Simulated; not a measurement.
# Cr2Cl4, r2SCAN: a self-consistent calculation at fixed positions

Program: an electronic-structure code (development build), plane waves with its own PAW datasets. The cell is a known structure type with other elements put in, at an estimated volume. It was generated, and needn't be a real material.

## Input

Lengths are in Å, energies in eV and positions fractional. Keys for the starting density, mixing and convergence are left out.

```yaml
crystal:
  lattice:
    - [5.78587901, 0.0, 0.0]
    - [0.0, 5.78587901, 0.0]
    - [0.0, 0.0, 3.80335727]
  atoms:
    - { symbol: Cr, position: [0.0, 0.0, 0.0], spin: 4.0 }
    - { symbol: Cr, position: [0.5, 0.5, 0.5], spin: 4.0 }
    - { symbol: Cl, position: [0.304, 0.304, 0.0] }
    - { symbol: Cl, position: [0.696, 0.696, 0.0] }
    - { symbol: Cl, position: [0.804, 0.196, 0.5] }
    - { symbol: Cl, position: [0.196, 0.804, 0.5] }
kpoints:
  mp_grid: { grid: [3, 3, 5], shift: [0.0, 0.0, 0.5] }
magnetization:
  spin_polarized: true
scf:
  occupations: { method: fermi_dirac }
hamiltonian:
  pseudopotentials: { kind: paw }
  xc: r2scan
basis:
  ecutwfc: 500
```

## Result

- Free energy: -11107.6060 eV per cell, -1851.2677 eV per atom (its zero depends on the PAW datasets)
- Energy extrapolated to zero smearing: -11107.5591 eV per cell
- Valence electrons: 56
- k-points at the start of the run: 9
- Spin: collinear
- Total spin moment of the cell: about 8.0 μB

Electrons near each atom are the smooth valence density's integral over a sphere (radii in Å: Cr 1.40, Cl 1.28). The spheres may overlap, only waves up to 11 Å⁻¹ are summed, and the values aren't ionic charges. The spin moments are the program's own, from other spheres that don't overlap.

| Atom | Electrons | Spin moment, μB |
|---|---|---|
| Cr 1 | 13.00 | 3.55 |
| Cr 2 | 13.00 | 3.55 |
| Cl 3 | 6.30 | -0.01 |
| Cl 4 | 6.30 | -0.01 |
| Cl 5 | 6.30 | -0.01 |
| Cl 6 | 6.30 | -0.01 |

Long-wave Fourier components of the smooth valence density, as the integral over the cell of the density times exp(-iG·r), in electrons:

| h k l | d, Å | Re | Im |
|---|---|---|---|
| 1 1 0 | 4.091 | 23.9 | 0.00 |
| 1 -1 0 | 4.091 | 23.9 | 0.00 |
| 0 1 1 | 3.178 | 14.3 | 0.00 |
| 0 1 -1 | 3.178 | 14.3 | 0.00 |
| 1 0 1 | 3.178 | 14.3 | 0.00 |
| 1 0 -1 | 3.178 | 14.3 | 0.00 |
| 0 2 0 | 2.893 | 8.05 | 0.00 |
| 2 0 0 | 2.893 | 8.05 | 0.00 |
| 1 1 1 | 2.786 | -11.2 | 0.00 |
| 1 1 -1 | 2.786 | -11.2 | 0.00 |
| 1 -1 1 | 2.786 | 11.2 | 0.00 |
| 1 -1 -1 | 2.786 | 11.2 | 0.00 |
| 1 2 0 | 2.587 | 6.52 | 0.00 |
| 1 -2 0 | 2.587 | -6.52 | 0.00 |

This state isn't known to be the ground state.
